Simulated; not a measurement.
# PtAl2, PBE: a self-consistent calculation at fixed positions

Program: an electronic-structure code (development build), plane waves with its own PAW datasets. The cell matches entry 9009032 of the Crystallography Open Database, at 0.996 times its volume per atom.

## Input

Lengths are in Å, energies in eV and positions fractional. Keys for the starting density, mixing and convergence are left out.

```yaml
crystal:
  lattice:
    - [0.0, 2.951212, 2.951212]
    - [2.951212, 0.0, 2.951212]
    - [2.951212, 2.951212, 0.0]
  atoms:
    - { symbol: Pt, position: [0.0, 0.0, 0.0] }
    - { symbol: Al, position: [0.25, 0.25, 0.25] }
    - { symbol: Al, position: [0.75, 0.75, 0.75] }
kpoints:
  mp_grid: { grid: [5, 5, 5], shift: [0.0, 0.0, 0.0] }
magnetization:
  spin_polarized: false
scf:
  occupations: { method: fermi_dirac }
  lower_state_search: "off"
hamiltonian:
  pseudopotentials: { kind: paw }
  xc: pbe
basis:
  ecutwfc: 420
```

## Result

- Free energy: -13600.6291 eV per cell, -4533.5430 eV per atom (its zero depends on the PAW datasets)
- Energy extrapolated to zero smearing: -13600.5984 eV per cell
- Valence electrons: 24
- k-points at the start of the run: 10
- Spin: not polarised

Electrons near each atom are the smooth valence density's integral over a sphere (radii in Å: Pt 1.40, Al 1.40). The spheres may overlap, only waves up to 11 Å⁻¹ are summed, and the values aren't ionic charges.

| Atom | Electrons |
|---|---|
| Pt 1 | 17.35 |
| Al 2 | 2.32 |
| Al 3 | 2.32 |

Long-wave Fourier components of the smooth valence density, as its integral over the cell times exp(-iG·r), in electrons:

| h k l | d, Å | Re | Im |
|---|---|---|---|
| 0 0 1 | 3.408 | 12.1 | 0.00 |
| 0 1 0 | 3.408 | 12.1 | 0.00 |
| 1 0 0 | 3.408 | 12.1 | 0.00 |
| 1 1 1 | 3.408 | 12.1 | 0.00 |
| 0 1 1 | 2.951 | 9.80 | 0.00 |
| 1 0 1 | 2.951 | 9.80 | 0.00 |
| 1 1 0 | 2.951 | 9.80 | 0.00 |
| 0 1 -1 | 2.087 | 6.57 | 0.00 |
| 1 0 -1 | 2.087 | 6.57 | 0.00 |
| 1 1 2 | 2.087 | 6.57 | 0.00 |
| 1 2 1 | 2.087 | 6.57 | 0.00 |
| 1 -1 0 | 2.087 | 6.57 | 0.00 |
| 2 1 1 | 2.087 | 6.57 | 0.00 |
| 0 1 2 | 1.780 | 4.96 | 0.00 |

This state isn't known to be the ground state.
